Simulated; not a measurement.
# O2Cl2Ti2, r2SCAN +U: a self-consistent calculation at fixed positions

Program: an electronic-structure code (development build), plane waves with its own PAW datasets. The cell matches entry 1534961 of the Crystallography Open Database, at 1.029 times its volume per atom.

## Input

Lengths are in Å, energies in eV and positions fractional. Keys for the starting density, mixing and convergence are left out.

```yaml
crystal:
  lattice:
    - [3.82176146, 0.0, 0.0]
    - [0.0, 3.39274703, 0.0]
    - [0.0, 0.0, 8.12099074]
  atoms:
    - { symbol: O, position: [0.75, 0.75, 0.9446] }
    - { symbol: O, position: [0.25, 0.25, 0.0554] }
    - { symbol: Cl, position: [0.25, 0.25, 0.66804] }
    - { symbol: Cl, position: [0.75, 0.75, 0.33196] }
    - { symbol: Ti, position: [0.25, 0.75, 0.88068] }
    - { symbol: Ti, position: [0.75, 0.25, 0.11932] }
kpoints:
  mp_grid: { grid: [5, 5, 3], shift: [0.0, 0.0, 0.0] }
magnetization:
  spin_polarized: true
scf:
  occupations: { method: cold, width: 0.0162 }
hamiltonian:
  pseudopotentials: { kind: paw }
  xc: r2scan
  hubbard:
    projectors: all-electron-ortho-atomic
    sites: [{ species: Ti, l: d, u_eff: 6.08 }]
basis:
  ecutwfc: 500
```

## Result

- Free energy: -8316.9299 eV per cell, -1386.1550 eV per atom (its zero depends on the PAW datasets)
- Energy extrapolated to zero smearing: -8316.9299 eV per cell
- Valence electrons: 50
- k-points at the start of the run: 18
- Spin: collinear
- Total spin moment of the cell: about 2.0 μB

Electrons near each atom are the smooth valence density's integral over a sphere (radii in Å: O 0.95, Cl 1.28, Ti 1.40). The spheres may overlap, only waves up to 11 Å⁻¹ are summed, and the values aren't ionic charges. The spin moments are the program's own, from other spheres that don't overlap.

| Atom | Electrons | Spin moment, μB |
|---|---|---|
| O 1 | 5.85 | -0.02 |
| O 2 | 5.85 | -0.02 |
| Cl 3 | 6.32 | 0.00 |
| Cl 4 | 6.32 | 0.00 |
| Ti 5 | 11.06 | 0.73 |
| Ti 6 | 11.06 | 0.73 |

Long-wave Fourier components of the smooth valence density, as its integral over the cell times exp(-iG·r), in electrons:

| h k l | d, Å | Re | Im |
|---|---|---|---|
| 0 0 1 | 8.121 | 20.5 | 0.00 |
| 0 0 2 | 4.061 | 4.26 | 0.00 |
| 1 0 1 | 3.458 | 14.7 | 0.00 |
| 1 0 -1 | 3.458 | -14.7 | 0.00 |
| 0 1 1 | 3.131 | -6.56 | 0.00 |
| 0 1 -1 | 3.131 | 6.56 | 0.00 |
| 1 0 2 | 2.783 | 2.62 | 0.00 |
| 1 0 -2 | 2.783 | -2.62 | 0.00 |
| 0 0 3 | 2.707 | 2.12 | 0.00 |
| 0 1 2 | 2.603 | -22.6 | 0.00 |
| 0 1 -2 | 2.603 | 22.6 | 0.00 |
| 1 1 0 | 2.537 | -0.89 | 0.00 |
| 1 -1 0 | 2.537 | 0.89 | 0.00 |
| 1 1 1 | 2.422 | 3.76 | 0.00 |

This state isn't known to be the ground state.
